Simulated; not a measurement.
# Rb2H2, PBE: a self-consistent calculation at fixed positions

Program: an electronic-structure code (development build), plane waves with its own PAW datasets. The cell is strained, with displaced atoms. It was generated, and needn't be a real material.

## Input

Lengths are in Å, energies in eV and positions fractional. Keys for the starting density, mixing and convergence are left out.

```yaml
crystal:
  lattice:
    - [-3.053185, 0.032308, 2.911105]
    - [3.075413, -0.078059, 2.933334]
    - [-0.110367, 5.885292, -0.045751]
  atoms:
    - { symbol: Rb, position: [0.02651, 0.986602, 0.987507] }
    - { symbol: Rb, position: [0.524973, 0.522622, 0.477329] }
    - { symbol: H, position: [0.973447, 0.022394, 0.478478] }
    - { symbol: H, position: [0.464967, 0.499212, 0.020434] }
kpoints:
  mp_grid: { grid: [4, 4, 3], shift: [0.5, 0.5, 0.5] }
magnetization:
  spin_polarized: false
scf:
  occupations: { method: gaussian, width: 0.221 }
  lower_state_search: "off"
hamiltonian:
  pseudopotentials: { kind: paw }
  xc: pbe
basis:
  ecutwfc: 420
```

## Result

- Free energy: -6566.9882 eV per cell, -1641.7470 eV per atom (its zero depends on the PAW datasets)
- Energy extrapolated to zero smearing: -6566.9882 eV per cell
- Valence electrons: 20
- k-points at the start of the run: 24
- Spin: not polarised

Electrons near each atom are the smooth valence density's integral over a sphere (radii in Å: Rb 1.40, H 0.66). The spheres may overlap, only waves up to 11 Å⁻¹ are summed, and the values aren't ionic charges.

| Atom | Electrons |
|---|---|
| Rb 1 | 7.46 |
| Rb 2 | 7.47 |
| H 3 | 0.60 |
| H 4 | 0.61 |

Long-wave Fourier components of the smooth valence density, as its integral over the cell times exp(-iG·r), in electrons:

| h k l | d, Å | Re | Im |
|---|---|---|---|
| 0 0 1 | 5.882 | 0.05 | -0.74 |
| 0 1 0 | 4.243 | 0.02 | 1.16 |
| 1 0 0 | 4.213 | 0.00 | -0.11 |
| 0 1 -1 | 3.502 | 7.85 | -1.22 |
| 1 0 1 | 3.448 | 7.91 | -0.87 |
| 1 0 -1 | 3.403 | 7.48 | -2.93 |
| 0 1 1 | 3.383 | 7.67 | 0.90 |
| 1 -1 0 | 3.063 | 10.2 | -0.68 |
| 0 0 2 | 2.941 | 9.61 | 1.80 |
| 1 1 0 | 2.922 | 9.57 | -1.32 |
| 1 -1 1 | 2.758 | 0.05 | -1.35 |
| 1 -1 -1 | 2.677 | -0.18 | -0.50 |
| 1 1 -1 | 2.633 | 0.24 | 1.23 |
| 1 1 1 | 2.601 | 0.05 | 0.50 |

This state isn't known to be the ground state.
